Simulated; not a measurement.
# Ge4Ru2Eu4, PBE: a self-consistent calculation at fixed positions

Program: an electronic-structure code (development build), plane waves with its own PAW datasets. The cell is a known structure type with other elements put in, then strained and with its atoms displaced. It was generated, and needn't be a real material.

## Input

Lengths are in Å, energies in eV and positions fractional. Keys for the starting density, mixing and convergence are left out.

```yaml
crystal:
  lattice:
    - [0.001594, 4.467787, 0.000636]
    - [5.637818, -2.231883, 0.000176]
    - [-0.566067, 2.232359, -9.370657]
  atoms:
    - { symbol: Ge, position: [0.15051, 0.194167, 0.935688] }
    - { symbol: Ge, position: [0.821491, 0.789458, 0.047431] }
    - { symbol: Ru, position: [0.757362, 0.427095, 0.881838] }
    - { symbol: Ru, position: [0.238173, 0.590041, 0.1412] }
    - { symbol: Eu, position: [0.338508, 0.27541, 0.603297] }
    - { symbol: Eu, position: [0.663759, 0.767712, 0.407927] }
    - { symbol: Eu, position: [0.514487, 0.847419, 0.825353] }
    - { symbol: Eu, position: [0.452419, 0.155348, 0.182071] }
    - { symbol: Ge, position: [0.017279, 0.634411, 0.618915] }
    - { symbol: Ge, position: [0.938428, 0.341386, 0.378322] }
kpoints:
  mp_grid: { grid: [5, 3, 2], shift: [0.0, 0.5, 0.0] }
magnetization:
  spin_polarized: false
scf:
  occupations: { method: fermi_dirac }
  lower_state_search: "off"
hamiltonian:
  pseudopotentials: { kind: paw }
  xc: pbe
basis:
  ecutwfc: 420
```

## Result

- Free energy: -63982.1469 eV per cell, -6398.2147 eV per atom (its zero depends on the PAW datasets)
- Energy extrapolated to zero smearing: -63980.4689 eV per cell
- Valence electrons: 156
- k-points at the start of the run: 16
- Spin: not polarised

Electrons near each atom are the smooth valence density's integral over a sphere (radii in Å: Ge 1.40, Ru 1.40, Eu 1.40). The spheres may overlap, only waves up to 11 Å⁻¹ are summed, and the values aren't ionic charges.

| Atom | Electrons |
|---|---|
| Ge 1 | 13.02 |
| Ge 2 | 13.14 |
| Ru 3 | 14.97 |
| Ru 4 | 14.89 |
| Eu 5 | 14.75 |
| Eu 6 | 14.70 |
| Eu 7 | 14.77 |
| Eu 8 | 14.74 |
| Ge 9 | 12.96 |
| Ge 10 | 12.97 |

Long-wave Fourier components of the smooth valence density, as its integral over the cell times exp(-iG·r), in electrons:

| h k l | d, Å | Re | Im |
|---|---|---|---|
| 0 0 1 | 9.371 | 14.3 | 0.24 |
| 0 1 0 | 5.628 | -16.6 | 0.49 |
| 0 1 -1 | 4.959 | 8.89 | 3.03 |
| 0 1 1 | 4.701 | 8.03 | -0.18 |
| 0 0 2 | 4.686 | 10.3 | 2.31 |
| 1 0 0 | 4.075 | -1.67 | 1.67 |
| 1 -1 1 | 4.072 | 12.7 | 0.20 |
| 1 0 1 | 4.036 | -3.61 | -0.45 |
| 1 -1 0 | 4.035 | 2.33 | 0.37 |
| 0 1 -2 | 3.713 | -8.64 | -2.68 |
| 0 1 2 | 3.498 | 3.19 | 7.40 |
| 1 0 -1 | 3.495 | -4.45 | -1.57 |
| 1 -1 2 | 3.493 | 3.08 | -1.76 |
| 1 0 2 | 3.424 | -17.2 | 8.22 |

This state isn't known to be the ground state.
